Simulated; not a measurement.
# ErO6Ba2Re, a composed functional: a self-consistent calculation at fixed positions

Program: an electronic-structure code (development build), plane waves with its own PAW datasets. The cell is a known structure type with other elements put in, at an estimated volume. It was generated, and needn't be a real material.

## Input

Lengths are in Å, energies in eV and positions fractional. Keys for the starting density, mixing and convergence are left out.

```yaml
crystal:
  lattice:
    - [0.0, 4.14770417, 4.14770417]
    - [4.14770417, 0.0, 4.14770417]
    - [4.14770417, 4.14770417, 0.0]
  atoms:
    - { symbol: Er, position: [0.5, 0.5, 0.5] }
    - { symbol: O, position: [0.75, 0.25, 0.25] }
    - { symbol: O, position: [0.25, 0.75, 0.25] }
    - { symbol: O, position: [0.25, 0.75, 0.75] }
    - { symbol: O, position: [0.75, 0.25, 0.75] }
    - { symbol: O, position: [0.25, 0.25, 0.75] }
    - { symbol: O, position: [0.75, 0.75, 0.25] }
    - { symbol: Ba, position: [0.25, 0.25, 0.25] }
    - { symbol: Ba, position: [0.75, 0.75, 0.75] }
    - { symbol: Re, position: [0.0, 0.0, 0.0] }
kpoints:
  mp_grid: { grid: [4, 4, 4], shift: [0.0, 0.0, 0.0] }
magnetization:
  spin_polarized: false
scf:
  occupations: { method: cold, width: 0.0314 }
hamiltonian:
  pseudopotentials: { kind: paw }
  xc: { exchange: r2scan, correlation: pbe }
basis:
  ecutwfc: 500
```

## Result

- Free energy: -38323.8894 eV per cell, -3832.3889 eV per atom (its zero depends on the PAW datasets)
- Energy extrapolated to zero smearing: -38323.8889 eV per cell
- Valence electrons: 93
- k-points at the start of the run: 36 (the crystal's symmetry wasn't imposed)
- Spin: not polarised

Electrons near each atom are the smooth valence density's integral over a sphere (radii in Å: Er 1.40, O 0.95, Ba 1.40, Re 1.40). The spheres may overlap, only waves up to 11 Å⁻¹ are summed, and the values aren't ionic charges.

| Atom | Electrons |
|---|---|
| Er 1 | 20.77 |
| O 2 | 5.74 |
| O 3 | 5.74 |
| O 4 | 5.74 |
| O 5 | 5.74 |
| O 6 | 5.75 |
| O 7 | 5.75 |
| Ba 8 | 7.37 |
| Ba 9 | 7.37 |
| Re 10 | 13.66 |

Long-wave Fourier components of the smooth valence density, as its integral over the cell times exp(-iG·r), in electrons:

| h k l | d, Å | Re | Im |
|---|---|---|---|
| 0 0 1 | 4.789 | -6.81 | 0.00 |
| 0 1 0 | 4.789 | -6.81 | 0.00 |
| 1 0 0 | 4.789 | -6.81 | 0.00 |
| 1 1 1 | 4.789 | -6.81 | 0.00 |
| 0 1 1 | 4.148 | 27.3 | 0.00 |
| 1 0 1 | 4.148 | 27.3 | 0.00 |
| 1 1 0 | 4.148 | 27.3 | 0.00 |
| 1 2 1 | 2.933 | 19.7 | 0.00 |
| 2 1 1 | 2.933 | 19.7 | 0.00 |
| 0 1 -1 | 2.933 | 19.7 | 0.00 |
| 1 0 -1 | 2.933 | 19.7 | 0.00 |
| 1 1 2 | 2.933 | 19.7 | 0.00 |
| 1 -1 0 | 2.933 | 19.7 | 0.00 |
| 0 1 2 | 2.501 | -6.17 | 0.00 |

This state isn't known to be the ground state.
